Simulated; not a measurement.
# Br4N2C8, r2SCAN: a self-consistent calculation at fixed positions

Program: an electronic-structure code (development build), plane waves with its own PAW datasets. The cell is disordered. It was generated, and needn't be a real material.

## Input

Lengths are in Å, energies in eV and positions fractional. Keys for the starting density, mixing and convergence are left out.

```yaml
crystal:
  lattice:
    - [8.157781, 0.669128, -0.129729]
    - [-0.934247, 5.345903, -0.26603]
    - [0.106431, -0.785914, 6.491481]
  atoms:
    - { symbol: Br, position: [0.021899, 0.793305, 0.179969] }
    - { symbol: Br, position: [0.289646, 0.255283, 0.139531] }
    - { symbol: Br, position: [0.908866, 0.234484, 0.960569] }
    - { symbol: Br, position: [0.916589, 0.683183, 0.689013] }
    - { symbol: "N", position: [0.489907, 0.704778, 0.306321] }
    - { symbol: "N", position: [0.745781, 0.506185, 0.305745] }
    - { symbol: C, position: [0.375403, 0.249088, 0.689668] }
    - { symbol: C, position: [0.728782, 0.044216, 0.288749] }
    - { symbol: C, position: [0.525376, 0.900633, 0.989664] }
    - { symbol: C, position: [0.22638, 0.641267, 0.482549] }
    - { symbol: C, position: [0.256097, 0.653823, 0.865534] }
    - { symbol: C, position: [0.59275, 0.422148, 0.966865] }
    - { symbol: C, position: [0.626488, 0.945141, 0.632279] }
    - { symbol: C, position: [0.978941, 0.174426, 0.527715] }
kpoints:
  mp_grid: { grid: [3, 4, 3], shift: [0.0, 0.0, 0.5] }
magnetization:
  spin_polarized: false
scf:
  occupations: { method: gaussian, width: 0.021 }
  lower_state_search: "off"
hamiltonian:
  pseudopotentials: { kind: paw }
  xc: r2scan
basis:
  ecutwfc: 500
```

## Result

- Free energy: -13892.1239 eV per cell, -992.2946 eV per atom (its zero depends on the PAW datasets)
- Energy extrapolated to zero smearing: -13892.1224 eV per cell
- Valence electrons: 70
- k-points at the start of the run: 19
- Spin: not polarised

Electrons near each atom are the smooth valence density's integral over a sphere (radii in Å: Br 1.40, N 1.02, C 1.06). The spheres may overlap, only waves up to 11 Å⁻¹ are summed, and the values aren't ionic charges.

| Atom | Electrons |
|---|---|
| Br 1 | 5.81 |
| Br 2 | 5.79 |
| Br 3 | 5.86 |
| Br 4 | 5.81 |
| N 5 | 4.08 |
| N 6 | 4.06 |
| C 7 | 2.81 |
| C 8 | 2.82 |
| C 9 | 2.83 |
| C 10 | 2.81 |
| C 11 | 2.84 |
| C 12 | 2.81 |
| C 13 | 2.80 |
| C 14 | 2.80 |

Long-wave Fourier components of the smooth valence density, as its integral over the cell times exp(-iG·r), in electrons:

| h k l | d, Å | Re | Im |
|---|---|---|---|
| 1 0 0 | 8.150 | 2.05 | 3.49 |
| 0 0 1 | 6.443 | 4.27 | -5.29 |
| 0 1 0 | 5.331 | -2.43 | 3.38 |
| 1 0 -1 | 5.117 | -2.72 | -3.82 |
| 1 0 1 | 4.994 | -0.10 | 0.30 |
| 1 -1 0 | 4.665 | -0.28 | 2.64 |
| 0 1 -1 | 4.504 | -1.70 | -6.03 |
| 1 1 0 | 4.283 | 0.04 | 2.46 |
| 2 0 0 | 4.075 | 2.45 | 4.72 |
| 1 -1 1 | 4.048 | -0.33 | -5.69 |
| 1 1 -1 | 3.844 | 6.55 | 2.29 |
| 0 1 1 | 3.800 | 1.91 | -4.23 |
| 1 -1 -1 | 3.557 | 0.35 | 1.65 |
| 2 0 -1 | 3.484 | 6.29 | -2.02 |

This state isn't known to be the ground state.
